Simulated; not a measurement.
# PuO2, r2SCAN: a self-consistent calculation at fixed positions

Program: an electronic-structure code (development build), plane waves with its own PAW datasets. The cell is a known structure type with other elements put in, at an estimated volume. It was generated, and needn't be a real material.

## Input

Lengths are in Å, energies in eV and positions fractional. Keys for the starting density, mixing and convergence are left out.

```yaml
crystal:
  lattice:
    - [0.0, 2.73208307, 2.73208307]
    - [2.73208307, 0.0, 2.73208307]
    - [2.73208307, 2.73208307, 0.0]
  atoms:
    - { symbol: Pu, position: [0.0, 0.0, 0.0], spin: 4.0 }
    - { symbol: O, position: [0.25, 0.25, 0.25] }
    - { symbol: O, position: [0.75, 0.75, 0.75] }
kpoints:
  mp_grid: { grid: [6, 6, 6], shift: [0.0, 0.0, 0.0] }
magnetization:
  spin_polarized: true
scf:
  occupations: { method: fermi_dirac, width: 0.0385 }
hamiltonian:
  pseudopotentials: { kind: paw }
  xc: r2scan
basis:
  ecutwfc: 500
```

## Result

- Free energy: -16221.1283 eV per cell, -5407.0428 eV per atom (its zero depends on the PAW datasets)
- Energy extrapolated to zero smearing: -16221.1282 eV per cell
- Valence electrons: 28
- k-points at the start of the run: 112 (the crystal's symmetry wasn't imposed)
- Spin: collinear
- Total spin moment of the cell: about 4.0 μB

Electrons near each atom are the smooth valence density's integral over a sphere (radii in Å: Pu 1.40, O 0.95). The spheres may overlap, only waves up to 11 Å⁻¹ are summed, and the values aren't ionic charges. The spin moments are the program's own, from other spheres that don't overlap.

| Atom | Electrons | Spin moment, μB |
|---|---|---|
| Pu 1 | 13.14 | 3.69 |
| O 2 | 5.74 | -0.03 |
| O 3 | 5.74 | -0.03 |

Long-wave Fourier components of the smooth valence density, as the integral over the cell of the density times exp(-iG·r), in electrons:

| h k l | d, Å | Re | Im |
|---|---|---|---|
| 0 1 0 | 3.155 | 7.85 | 0.00 |
| 1 0 0 | 3.155 | 7.85 | 0.00 |
| 1 1 1 | 3.155 | 7.85 | 0.00 |
| 0 0 1 | 3.155 | 7.87 | 0.00 |
| 0 1 1 | 2.732 | -2.11 | 0.00 |
| 1 0 1 | 2.732 | -2.11 | 0.00 |
| 1 1 0 | 2.732 | -2.11 | 0.00 |
| 1 1 2 | 1.932 | 8.91 | 0.00 |
| 1 -1 0 | 1.932 | 8.93 | 0.00 |
| 0 1 -1 | 1.932 | 8.91 | 0.00 |
| 1 0 -1 | 1.932 | 8.91 | 0.00 |
| 1 2 1 | 1.932 | 8.93 | 0.00 |
| 2 1 1 | 1.932 | 8.93 | 0.00 |
| 1 -1 1 | 1.647 | 1.75 | 0.00 |

This state isn't known to be the ground state. An open f shell has many self-consistent states, and a run often ends in a higher one.
